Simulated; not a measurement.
# As2O6Ba6B2, PBE: a self-consistent calculation at fixed positions

Program: an electronic-structure code (development build), plane waves with its own PAW datasets. The cell is strained, with displaced atoms. It was generated, and needn't be a real material.

## Input

Lengths are in Å, energies in eV and positions fractional. Keys for the starting density, mixing and convergence are left out.

```yaml
crystal:
  lattice:
    - [5.660604, 0.001288, 0.00898]
    - [-2.829186, 4.785542, -0.06827]
    - [0.022102, -0.181265, 13.874314]
  atoms:
    - { symbol: As, position: [0.995815, 0.999657, 0.998366] }
    - { symbol: As, position: [0.020916, 0.011451, 0.505709] }
    - { symbol: O, position: [0.512088, 0.039723, 0.247427] }
    - { symbol: O, position: [0.491173, 0.529585, 0.751632] }
    - { symbol: O, position: [0.9598, 0.478638, 0.250991] }
    - { symbol: O, position: [0.484771, 0.970898, 0.749686] }
    - { symbol: O, position: [0.536259, 0.474818, 0.249537] }
    - { symbol: O, position: [0.053467, 0.519941, 0.749112] }
    - { symbol: Ba, position: [0.338967, 0.668814, 0.095822] }
    - { symbol: Ba, position: [0.671363, 0.340444, 0.600254] }
    - { symbol: Ba, position: [0.342607, 0.677268, 0.39766] }
    - { symbol: Ba, position: [0.672831, 0.333669, 0.900752] }
    - { symbol: B, position: [0.341143, 0.677636, 0.747455] }
    - { symbol: B, position: [0.653902, 0.325013, 0.248522] }
    - { symbol: Ba, position: [0.996133, 0.980221, 0.245391] }
    - { symbol: Ba, position: [0.008882, 0.004048, 0.747901] }
kpoints:
  mp_grid: { grid: [4, 4, 2], shift: [0.0, 0.5, 0.5] }
magnetization:
  spin_polarized: false
scf:
  occupations: { method: fermi_dirac }
  lower_state_search: "off"
hamiltonian:
  pseudopotentials: { kind: paw }
  xc: pbe
basis:
  ecutwfc: 420
```

## Result

- Free energy: -49147.5068 eV per cell, -3071.7192 eV per atom (its zero depends on the PAW datasets)
- Energy extrapolated to zero smearing: -49147.5066 eV per cell
- Valence electrons: 132
- k-points at the start of the run: 16
- Spin: not polarised

Electrons near each atom are the smooth valence density's integral over a sphere (radii in Å: As 1.40, O 0.95, Ba 1.40, B 1.15). The spheres may overlap, only waves up to 11 Å⁻¹ are summed, and the values aren't ionic charges.

| Atom | Electrons |
|---|---|
| As 1 | 14.01 |
| As 2 | 13.99 |
| O 3 | 5.86 |
| O 4 | 5.78 |
| O 5 | 5.75 |
| O 6 | 5.82 |
| O 7 | 5.92 |
| O 8 | 5.82 |
| Ba 9 | 7.35 |
| Ba 10 | 7.36 |
| Ba 11 | 7.35 |
| Ba 12 | 7.35 |
| B 13 | 4.84 |
| B 14 | 5.34 |
| Ba 15 | 7.40 |
| Ba 16 | 7.41 |

Long-wave Fourier components of the smooth valence density, as the integral over the cell of the density times exp(-iG·r), in electrons:

| h k l | d, Å | Re | Im |
|---|---|---|---|
| 0 0 1 | 13.871 | 0.47 | 0.76 |
| 0 0 2 | 6.935 | -17.6 | -1.46 |
| 1 0 0 | 4.873 | 12.3 | -0.68 |
| 1 -1 0 | 4.871 | 12.7 | -1.97 |
| 0 1 0 | 4.785 | 13.2 | -0.16 |
| 0 0 3 | 4.623 | 0.36 | 1.73 |
| 1 -1 1 | 4.619 | 1.91 | 2.03 |
| 1 0 -1 | 4.613 | 2.82 | 1.13 |
| 1 0 1 | 4.582 | -2.68 | 2.73 |
| 1 -1 -1 | 4.573 | -1.81 | 0.59 |
| 0 1 -1 | 4.561 | -3.95 | 0.43 |
| 0 1 1 | 4.487 | 4.02 | 1.14 |
| 1 -1 2 | 4.017 | 22.4 | -0.04 |
| 1 0 -2 | 4.008 | 22.8 | -0.36 |

This state isn't known to be the ground state.
